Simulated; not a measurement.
# CoFeCr4S8, a composed functional: a self-consistent calculation at fixed positions

Program: an electronic-structure code (development build), plane waves with its own PAW datasets. The cell is a crystal's, with a point defect. It was generated, and needn't be a real material.

## Input

Lengths are in Å, energies in eV and positions fractional. Keys for the starting density, mixing and convergence are left out.

```yaml
crystal:
  lattice:
    - [-0.107569, 5.074653, 4.956199]
    - [4.744624, -0.082331, 4.930961]
    - [4.79587, 5.10066, -0.133577]
  atoms:
    - { symbol: Co, position: [0.124836, 0.100874, 0.155551] }
    - { symbol: Fe, position: [0.888518, 0.871597, 0.88864] }
    - { symbol: Cr, position: [0.50001, 0.465179, 0.500149] }
    - { symbol: Cr, position: [0.976885, 0.517704, 0.471658] }
    - { symbol: Cr, position: [0.492219, 0.499294, 0.977357] }
    - { symbol: Cr, position: [0.47745, 0.972717, 0.583334] }
    - { symbol: S, position: [0.268423, 0.231839, 0.265019] }
    - { symbol: S, position: [0.267492, 0.739781, 0.767277] }
    - { symbol: S, position: [0.238383, 0.302945, 0.77299] }
    - { symbol: S, position: [0.717354, 0.281735, 0.734805] }
    - { symbol: S, position: [0.723338, 0.300589, 0.212114] }
    - { symbol: S, position: [0.763119, 0.715587, 0.739411] }
    - { symbol: S, position: [0.277365, 0.712939, 0.269883] }
    - { symbol: S, position: [0.746246, 0.736862, 0.28994] }
kpoints:
  mp_grid: { grid: [3, 3, 3], shift: [0.0, 0.0, 0.0] }
magnetization:
  spin_polarized: false
scf:
  occupations: { method: cold, width: 0.025 }
  lower_state_search: "off"
hamiltonian:
  pseudopotentials: { kind: paw }
  xc: { exchange: r2scan, correlation: pbesol }
total_charge: -1
basis:
  ecutwfc: 500
```

## Result

- Free energy: -30432.3957 eV per cell, -2173.7426 eV per atom (its zero depends on the PAW datasets)
- Energy extrapolated to zero smearing: -30432.3957 eV per cell
- Valence electrons: 138
- k-points at the start of the run: 14
- Spin: not polarised

Electrons near each atom are the smooth valence density's integral over a sphere (radii in Å: Co 1.39, Fe 1.40, Cr 1.40, S 1.32). The spheres may overlap, only waves up to 11 Å⁻¹ are summed, and the values aren't ionic charges.

| Atom | Electrons |
|---|---|
| Co 1 | 16.76 |
| Fe 2 | 15.61 |
| Cr 3 | 13.71 |
| Cr 4 | 13.59 |
| Cr 5 | 13.67 |
| Cr 6 | 13.30 |
| S 7 | 5.48 |
| S 8 | 5.68 |
| S 9 | 5.47 |
| S 10 | 5.59 |
| S 11 | 5.47 |
| S 12 | 5.56 |
| S 13 | 5.53 |
| S 14 | 5.56 |

Long-wave Fourier components of the smooth valence density, as its integral over the cell times exp(-iG·r), in electrons:

| h k l | d, Å | Re | Im |
|---|---|---|---|
| 0 0 1 | 5.835 | -3.91 | 2.37 |
| 1 0 0 | 5.799 | -5.72 | -2.30 |
| 0 1 0 | 5.750 | -8.33 | 2.29 |
| 1 1 1 | 5.629 | 4.69 | 1.15 |
| 1 0 1 | 5.128 | -0.68 | -11.1 |
| 1 1 0 | 5.008 | 3.63 | -2.31 |
| 0 1 1 | 4.822 | 0.38 | 1.05 |
| 0 1 -1 | 3.622 | 27.0 | -0.74 |
| 2 1 1 | 3.544 | -26.0 | 8.51 |
| 1 -1 0 | 3.534 | 26.1 | -9.17 |
| 1 0 -1 | 3.531 | 23.6 | 8.49 |
| 1 1 2 | 3.492 | -22.9 | 11.6 |
| 1 2 1 | 3.418 | -25.4 | 5.94 |
| 1 -1 1 | 3.086 | 30.2 | -2.69 |

This state isn't known to be the ground state.
